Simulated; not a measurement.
# GaAs, PBE: a self-consistent calculation at fixed positions

Program: an electronic-structure code (development build), plane waves with its own PAW datasets. The cell is a known structure type with other elements put in, then strained and with its atoms displaced. It was generated, and needn't be a real material.

## Input

Lengths are in Å, energies in eV and positions fractional. Keys for the starting density, mixing and convergence are left out.

```yaml
crystal:
  lattice:
    - [0.005, 3.017107, 2.999989]
    - [3.039104, -0.01225, 3.017238]
    - [2.986607, 2.981859, 0.040247]
  atoms:
    - { symbol: Ga, position: [0.020069, 0.028001, 0.99664] }
    - { symbol: As, position: [0.273776, 0.287949, 0.214669] }
kpoints:
  mp_grid: { grid: [5, 5, 5], shift: [0.5, 0.0, 0.5] }
magnetization:
  spin_polarized: false
scf:
  occupations: { method: fermi_dirac }
  lower_state_search: "off"
hamiltonian:
  pseudopotentials: { kind: paw }
  xc: pbe
basis:
  ecutwfc: 420
```

## Result

- Free energy: -8639.7045 eV per cell, -4319.8523 eV per atom (its zero depends on the PAW datasets)
- Energy extrapolated to zero smearing: -8639.7042 eV per cell
- Valence electrons: 28
- k-points at the start of the run: 63
- Spin: not polarised

Electrons near each atom are the smooth valence density's integral over a sphere (radii in Å: Ga 1.40, As 1.40). The spheres may overlap, only waves up to 11 Å⁻¹ are summed, and the values aren't ionic charges.

| Atom | Electrons |
|---|---|
| Ga 1 | 11.93 |
| As 2 | 14.04 |

Long-wave Fourier components of the smooth valence density, as its integral over the cell times exp(-iG·r), in electrons:

| h k l | d, Å | Re | Im |
|---|---|---|---|
| 0 1 0 | 3.497 | 7.00 | -12.4 |
| 1 1 1 | 3.478 | 11.2 | 8.17 |
| 1 0 0 | 3.470 | 8.01 | -12.1 |
| 0 0 1 | 3.417 | 12.0 | -10.4 |
| 0 1 1 | 3.010 | -1.11 | -1.22 |
| 1 0 1 | 3.005 | -1.03 | -1.67 |
| 1 1 0 | 2.988 | -0.66 | 1.10 |
| 1 -1 0 | 2.144 | 14.9 | 1.04 |
| 1 2 1 | 2.141 | 13.5 | -6.21 |
| 2 1 1 | 2.127 | 13.9 | -5.23 |
| 0 1 -1 | 2.111 | 13.8 | -4.75 |
| 1 1 2 | 2.110 | 14.5 | -1.45 |
| 1 0 -1 | 2.100 | 14.1 | -3.76 |
| 0 2 1 | 1.830 | 7.67 | 4.14 |

This state isn't known to be the ground state.
